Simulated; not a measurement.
# Pd5Br2Al, PBE with spin-orbit coupling: a self-consistent calculation at fixed positions

Program: an electronic-structure code (development build), plane waves with its own PAW datasets. The cell is a known structure type with other elements put in, then strained and with its atoms displaced. It was generated, and needn't be a real material.

## Input

Lengths are in Å, energies in eV and positions fractional. Keys for the starting density, mixing and convergence are left out.

```yaml
crystal:
  lattice:
    - [-0.049628, 3.970433, 0.100011]
    - [3.862457, -0.049628, 0.000474]
    - [1.905269, 1.719026, -9.28607]
  atoms:
    - { symbol: Pd, position: [0.973113, 0.94758, 0.012131] }
    - { symbol: Br, position: [0.177529, 0.141181, 0.62733] }
    - { symbol: Br, position: [0.818159, 0.842699, 0.338712] }
    - { symbol: Pd, position: [0.61752, 0.091883, 0.832151] }
    - { symbol: Pd, position: [0.106214, 0.594611, 0.831823] }
    - { symbol: Pd, position: [0.426704, 0.838842, 0.187038] }
    - { symbol: Pd, position: [0.859199, 0.40739, 0.193304] }
    - { symbol: Al, position: [0.559492, 0.558255, 0.95864] }
kpoints:
  mp_grid: { grid: [5, 5, 2], shift: [0.5, 0.0, 0.5] }
magnetization:
  noncollinear: true
  spin_orbit: true
scf:
  occupations: { method: fermi_dirac }
hamiltonian:
  pseudopotentials: { kind: paw_fr }
  xc: pbe
basis:
  ecutwfc: 420
```

## Result

- Free energy: -40978.4466 eV per cell, -5122.3058 eV per atom (its zero depends on the PAW datasets)
- Energy extrapolated to zero smearing: -40978.3955 eV per cell
- Valence electrons: 107
- k-points at the start of the run: 25
- Spin: spinor wavefunctions, with every site's spin moment under 0.01 μB

Electrons near each atom are the smooth valence density's integral over a sphere (radii in Å: Pd 1.40, Br 1.40, Al 1.40). The spheres may overlap, only waves up to 11 Å⁻¹ are summed, and the values aren't ionic charges.

| Atom | Electrons |
|---|---|
| Pd 1 | 17.92 |
| Br 2 | 6.08 |
| Br 3 | 6.52 |
| Pd 4 | 17.73 |
| Pd 5 | 17.71 |
| Pd 6 | 17.71 |
| Pd 7 | 17.79 |
| Al 8 | 3.21 |

Long-wave Fourier components of the smooth valence density, as its integral over the cell times exp(-iG·r), in electrons:

| h k l | d, Å | Re | Im |
|---|---|---|---|
| 0 0 1 | 9.327 | 41.2 | -3.51 |
| 0 0 2 | 4.664 | -23.0 | 3.15 |
| 1 0 0 | 3.920 | 13.0 | 8.05 |
| 1 0 1 | 3.839 | 18.3 | 7.38 |
| 0 1 0 | 3.782 | 12.4 | 9.24 |
| 0 1 1 | 3.780 | 16.5 | 9.95 |
| 1 0 -1 | 3.424 | 0.27 | 2.36 |
| 0 1 -1 | 3.282 | 0.22 | 3.72 |
| 0 1 2 | 3.279 | 11.8 | 0.43 |
| 1 0 2 | 3.269 | 8.84 | -1.76 |
| 0 0 3 | 3.109 | -28.3 | 9.35 |
| 1 -1 0 | 2.802 | -25.7 | 3.15 |
| 1 0 -2 | 2.789 | 13.7 | -3.05 |
| 1 1 1 | 2.732 | -27.1 | 4.15 |

This state isn't known to be the ground state.
